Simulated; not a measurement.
# CsO, PBE: a self-consistent calculation at fixed positions

Program: an electronic-structure code (development build), plane waves with its own PAW datasets. The system is an isolated atom, molecule or cluster in a periodic box.

## Input

Lengths are in Å, energies in eV and positions fractional. Keys for the starting density, mixing and convergence are left out.

```yaml
crystal:
  lattice:
    - [8.200364, 0.0, 0.0]
    - [0.0, 8.659441, 0.0]
    - [0.0, 0.0, 7.616347]
  atoms:
    - { symbol: Cs, position: [0.669253, 0.251096, 0.17382] }
    - { symbol: O, position: [0.655942, 0.579104, 0.389799] }
kpoints:
  mp_grid: { grid: [1, 1, 1], shift: [0.0, 0.0, 0.0] }
magnetization:
  spin_polarized: false
scf:
  occupations: { method: fermi_dirac }
  lower_state_search: "off"
hamiltonian:
  pseudopotentials: { kind: paw }
  xc: pbe
basis:
  ecutwfc: 420
```

## Result

- Free energy: -6234.4402 eV per cell, -3117.2201 eV per atom (its zero depends on the PAW datasets)
- Energy extrapolated to zero smearing: -6234.3070 eV per cell
- Valence electrons: 15
- k-points at the start of the run: 1
- Spin: not polarised

Electrons near each atom are the smooth valence density's integral over a sphere (radii in Å: Cs 1.40, O 0.95). The spheres may overlap, only waves up to 11 Å⁻¹ are summed, and the values aren't ionic charges.

| Atom | Electrons |
|---|---|
| Cs 1 | 6.66 |
| O 2 | 5.26 |

Long-wave Fourier components of the smooth valence density, as its integral over the cell times exp(-iG·r), in electrons:

| h k l | d, Å | Re | Im |
|---|---|---|---|
| 0 1 0 | 8.659 | -5.69 | -4.20 |
| 1 0 0 | 8.200 | -7.04 | 11.6 |
| 0 0 1 | 7.616 | -1.61 | -10.3 |
| 1 1 0 | 5.954 | 6.16 | -2.91 |
| 1 -1 0 | 5.954 | -0.24 | -5.92 |
| 0 1 1 | 5.719 | 0.35 | -1.66 |
| 0 1 -1 | 5.719 | 7.76 | -8.43 |
| 1 0 1 | 5.581 | 9.07 | 3.48 |
| 1 0 -1 | 5.581 | -6.77 | -6.04 |
| 1 1 1 | 4.691 | 0.56 | 0.93 |
| 1 1 -1 | 4.691 | 3.02 | 10.1 |
| 1 -1 1 | 4.691 | -10.1 | 1.86 |
| 1 -1 -1 | 4.691 | -1.98 | -0.26 |
| 0 2 0 | 4.330 | -2.10 | -4.51 |

This state isn't known to be the ground state.
